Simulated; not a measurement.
# TaCuN2, a composed functional: a self-consistent calculation at fixed positions

Program: an electronic-structure code (development build), plane waves with its own PAW datasets. The cell matches entry 4030363 of the Crystallography Open Database, at 0.976 times its volume per atom.

## Input

Lengths are in Å, energies in eV and positions fractional. Keys for the starting density, mixing and convergence are left out.

```yaml
crystal:
  lattice:
    - [3.110652, 0.0, 0.0]
    - [-1.555326, 2.693908, 0.0]
    - [0.0, -1.795935, 5.765687]
  atoms:
    - { symbol: Ta, position: [0.5, 0.0, 0.5] }
    - { symbol: Cu, position: [0.0, 0.0, 0.0] }
    - { symbol: "N", position: [0.119, 0.238, 0.357] }
    - { symbol: "N", position: [0.881, 0.762, 0.643] }
kpoints:
  mp_grid: { grid: [4, 4, 2], shift: [0, 0, 0] }
magnetization:
  spin_polarized: false
scf:
  occupations: { method: fermi_dirac }
hamiltonian:
  pseudopotentials: { kind: paw }
  xc: { preset: r2scan0, exx: 0.247 }
basis:
  ecutwfc: 500
```

## Result

The hybrid ran on the mesh above. Its free energy and density were then corrected to a 7×7×3 mesh, by adding the change that an r2SCAN run showed between the two meshes.

- Free energy: -17339.4924 eV per cell, -4334.8731 eV per atom (its zero depends on the PAW datasets)
- Valence electrons: 42
- k-points at the start of the run: 14
- Spin: not polarised

Electrons near each atom are the smooth valence density's integral over a sphere (radii in Å: Ta 1.40, Cu 1.40, N 1.02). The spheres may overlap, only waves up to 11 Å⁻¹ are summed, and the values aren't ionic charges.

| Atom | Electrons |
|---|---|
| Ta 1 | 12.27 |
| Cu 2 | 18.47 |
| N 3 | 5.32 |
| N 4 | 5.32 |

Long-wave Fourier components of the smooth valence density, as its integral over the cell times exp(-iG·r), in electrons:

| h k l | d, Å | Re | Im |
|---|---|---|---|
| 0 0 1 | 5.766 | 1.36 | 0.00 |
| 0 0 2 | 2.883 | 19.0 | 0.00 |
| 1 0 0 | 2.662 | 12.9 | 0.00 |
| 1 -1 0 | 2.662 | 12.9 | 0.00 |
| 0 1 -1 | 2.662 | 12.9 | 0.00 |
| 1 0 -1 | 2.572 | 19.3 | 0.00 |
| 1 -1 1 | 2.572 | 19.3 | 0.00 |
| 0 1 0 | 2.572 | 19.3 | 0.00 |
| 0 1 -2 | 2.287 | 11.8 | 0.00 |
| 1 0 1 | 2.287 | 11.8 | 0.00 |
| 1 -1 -1 | 2.287 | 11.8 | 0.00 |
| 1 0 -2 | 2.126 | 4.15 | 0.00 |
| 1 -1 2 | 2.126 | 4.15 | 0.00 |
| 0 1 1 | 2.126 | 4.15 | 0.00 |

This state isn't known to be the ground state.
